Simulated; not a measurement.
# BiKS6Cs2, r2SCAN: a self-consistent calculation at fixed positions

Program: an electronic-structure code (development build), plane waves with its own PAW datasets. The cell is a known structure type with other elements put in, at an estimated volume. It was generated, and needn't be a real material.

## Input

Lengths are in Å, energies in eV and positions fractional. Keys for the starting density, mixing and convergence are left out.

```yaml
crystal:
  lattice:
    - [0.0, 5.222851, 5.222851]
    - [5.222851, 0.0, 5.222851]
    - [5.222851, 5.222851, 0.0]
  atoms:
    - { symbol: Bi, position: [0.0, 0.0, 0.0] }
    - { symbol: K, position: [0.5, 0.5, 0.5] }
    - { symbol: S, position: [0.765, 0.235, 0.235] }
    - { symbol: S, position: [0.235, 0.765, 0.235] }
    - { symbol: S, position: [0.235, 0.765, 0.765] }
    - { symbol: S, position: [0.765, 0.235, 0.765] }
    - { symbol: S, position: [0.235, 0.235, 0.765] }
    - { symbol: S, position: [0.765, 0.765, 0.235] }
    - { symbol: Cs, position: [0.25, 0.25, 0.25] }
    - { symbol: Cs, position: [0.75, 0.75, 0.75] }
kpoints:
  mp_grid: { grid: [3, 3, 3], shift: [0.0, 0.0, 0.0] }
magnetization:
  spin_polarized: false
scf:
  occupations: { method: fermi_dirac }
  lower_state_search: "off"
hamiltonian:
  pseudopotentials: { kind: paw }
  xc: r2scan
total_charge: 2
basis:
  ecutwfc: 500
```

## Result

- Free energy: -30770.2139 eV per cell, -3077.0214 eV per atom (its zero depends on the PAW datasets)
- Energy extrapolated to zero smearing: -30769.9774 eV per cell
- Valence electrons: 76
- k-points at the start of the run: 4
- Spin: not polarised

Electrons near each atom are the smooth valence density's integral over a sphere (radii in Å: Bi 1.40, K 1.40, S 1.32, Cs 1.40). The spheres may overlap, only waves up to 11 Å⁻¹ are summed, and the values aren't ionic charges.

| Atom | Electrons |
|---|---|
| Bi 1 | 13.03 |
| K 2 | 8.00 |
| S 3 | 5.04 |
| S 4 | 5.04 |
| S 5 | 5.04 |
| S 6 | 5.04 |
| S 7 | 5.04 |
| S 8 | 5.04 |
| Cs 9 | 6.65 |
| Cs 10 | 6.65 |

Long-wave Fourier components of the smooth valence density, as its integral over the cell times exp(-iG·r), in electrons:

| h k l | d, Å | Re | Im |
|---|---|---|---|
| 0 0 1 | 6.031 | 7.56 | 0.00 |
| 0 1 0 | 6.031 | 7.56 | 0.00 |
| 1 0 0 | 6.031 | 7.56 | 0.00 |
| 1 1 1 | 6.031 | 7.56 | 0.00 |
| 0 1 1 | 5.223 | 15.8 | 0.00 |
| 1 0 1 | 5.223 | 15.8 | 0.00 |
| 1 1 0 | 5.223 | 15.8 | 0.00 |
| 0 1 -1 | 3.693 | 17.2 | 0.00 |
| 1 0 -1 | 3.693 | 17.2 | 0.00 |
| 1 1 2 | 3.693 | 17.2 | 0.00 |
| 1 2 1 | 3.693 | 17.2 | 0.00 |
| 1 -1 0 | 3.693 | 17.2 | 0.00 |
| 2 1 1 | 3.693 | 17.2 | 0.00 |
| 0 1 2 | 3.150 | 2.41 | 0.00 |

This state isn't known to be the ground state.
